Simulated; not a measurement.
# Na2Al2Y, r2SCAN: a self-consistent calculation at fixed positions

Program: an electronic-structure code (development build), plane waves with its own PAW datasets. The cell is a known structure type with other elements put in, at an estimated volume, with no exact symmetry. It was generated, and needn't be a real material.

## Input

Lengths are in Å, energies in eV and positions fractional. Keys for the starting density, mixing and convergence are left out.

```yaml
crystal:
  lattice:
    - [4.62587796, 0.05997857, 0.05850885]
    - [-2.26099518, 3.91674977, -0.0740114]
    - [0.091787, -0.08107498, 7.04703305]
  atoms:
    - { symbol: Na, position: [0.332191, 0.679064, 0.257027] }
    - { symbol: Na, position: [0.649061, 0.334652, 0.73147] }
    - { symbol: Al, position: [0.34523, 0.661241, 0.647297] }
    - { symbol: Al, position: [0.66365, 0.325645, 0.352839] }
    - { symbol: "Y", position: [0.995322, 0.000813, 0.006059] }
kpoints:
  mp_grid: { grid: [5, 5, 3], shift: [0.5, 0.0, 0.0] }
magnetization:
  spin_polarized: false
scf:
  occupations: { method: gaussian, width: 0.0214 }
  lower_state_search: "off"
hamiltonian:
  pseudopotentials: { kind: paw }
  xc: r2scan
basis:
  ecutwfc: 500
```

## Result

- Free energy: -7913.8489 eV per cell, -1582.7698 eV per atom (its zero depends on the PAW datasets)
- Energy extrapolated to zero smearing: -7913.8482 eV per cell
- Valence electrons: 35
- k-points at the start of the run: 38
- Spin: not polarised

Electrons near each atom are the smooth valence density's integral over a sphere (radii in Å: Na 1.40, Al 1.40, Y 1.40). The spheres may overlap, only waves up to 11 Å⁻¹ are summed, and the values aren't ionic charges.

| Atom | Electrons |
|---|---|
| Na 1 | 8.57 |
| Na 2 | 8.58 |
| Al 3 | 1.80 |
| Al 4 | 1.82 |
| Y 5 | 8.68 |

Long-wave Fourier components of the smooth valence density, as its integral over the cell times exp(-iG·r), in electrons:

| h k l | d, Å | Re | Im |
|---|---|---|---|
| 0 0 1 | 7.044 | 5.12 | -0.40 |
| 1 0 0 | 4.036 | -2.50 | -0.22 |
| 0 1 0 | 3.945 | -1.30 | 0.20 |
| 1 -1 0 | 3.944 | -1.43 | -0.41 |
| 0 0 2 | 3.522 | -8.21 | -1.47 |
| 1 0 1 | 3.518 | -3.48 | -1.16 |
| 1 -1 1 | 3.492 | 17.9 | 1.80 |
| 1 0 -1 | 3.486 | 17.7 | 0.71 |
| 0 1 -1 | 3.477 | -4.28 | 1.20 |
| 0 1 1 | 3.408 | 17.9 | -0.38 |
| 1 -1 -1 | 3.392 | -4.33 | -0.45 |
| 1 -1 2 | 2.672 | 9.04 | 0.51 |
| 1 0 2 | 2.668 | 12.7 | 0.89 |
| 0 1 -2 | 2.658 | 11.8 | -0.56 |

This state isn't known to be the ground state.
